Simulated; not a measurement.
# F6CdPd, r2SCAN: a self-consistent calculation at fixed positions

Program: an electronic-structure code (development build), plane waves with its own PAW datasets. The cell is disordered. It was generated, and needn't be a real material.

## Input

Lengths are in Å, energies in eV and positions fractional. Keys for the starting density, mixing and convergence are left out.

```yaml
crystal:
  lattice:
    - [4.810806, -0.415564, -0.565393]
    - [-0.640972, 4.731857, 0.154743]
    - [-0.479094, -0.765983, 4.989541]
  atoms:
    - { symbol: F, position: [0.787178, 0.66378, 0.491219] }
    - { symbol: F, position: [0.148799, 0.986621, 0.10365] }
    - { symbol: F, position: [0.296294, 0.841024, 0.645689] }
    - { symbol: F, position: [0.48943, 0.913736, 0.344645] }
    - { symbol: F, position: [0.467771, 0.318584, 0.32759] }
    - { symbol: F, position: [0.169826, 0.576802, 0.141868] }
    - { symbol: Cd, position: [0.989416, 0.227763, 0.654077] }
    - { symbol: Pd, position: [0.642776, 0.617551, 0.964188] }
kpoints:
  mp_grid: { grid: [4, 4, 4], shift: [0.5, 0.0, 0.0] }
magnetization:
  spin_polarized: false
scf:
  occupations: { method: fermi_dirac }
  lower_state_search: "off"
hamiltonian:
  pseudopotentials: { kind: paw }
  xc: r2scan
basis:
  ecutwfc: 500
```

## Result

- Free energy: -20096.4307 eV per cell, -2512.0538 eV per atom (its zero depends on the PAW datasets)
- Energy extrapolated to zero smearing: -20096.2487 eV per cell
- Valence electrons: 80
- k-points at the start of the run: 32
- Spin: not polarised

Electrons near each atom are the smooth valence density's integral over a sphere (radii in Å: F 0.96, Cd 1.40, Pd 1.40). The spheres may overlap, only waves up to 11 Å⁻¹ are summed, and the values aren't ionic charges.

| Atom | Electrons |
|---|---|
| F 1 | 6.56 |
| F 2 | 6.51 |
| F 3 | 6.54 |
| F 4 | 6.49 |
| F 5 | 6.48 |
| F 6 | 6.53 |
| Cd 7 | 18.16 |
| Pd 8 | 16.59 |

Long-wave Fourier components of the smooth valence density, as its integral over the cell times exp(-iG·r), in electrons:

| h k l | d, Å | Re | Im |
|---|---|---|---|
| 0 0 1 | 4.913 | -2.64 | 2.05 |
| 1 0 0 | 4.620 | 1.27 | 0.22 |
| 0 1 0 | 4.603 | -4.89 | 5.45 |
| 1 0 -1 | 3.822 | 0.28 | -13.9 |
| 1 -1 0 | 3.760 | 9.12 | 3.21 |
| 0 1 -1 | 3.653 | -16.5 | 10.9 |
| 0 1 1 | 3.126 | -2.78 | 11.4 |
| 1 -1 -1 | 3.071 | 22.6 | -7.79 |
| 1 0 1 | 3.041 | -11.2 | 13.7 |
| 1 1 0 | 2.919 | 0.56 | -26.3 |
| 1 -1 1 | 2.907 | -1.27 | -3.73 |
| 1 1 -1 | 2.826 | -14.5 | -5.72 |
| 0 0 2 | 2.457 | 4.06 | -11.6 |
| 1 0 -2 | 2.405 | 10.4 | 37.2 |

This state isn't known to be the ground state.
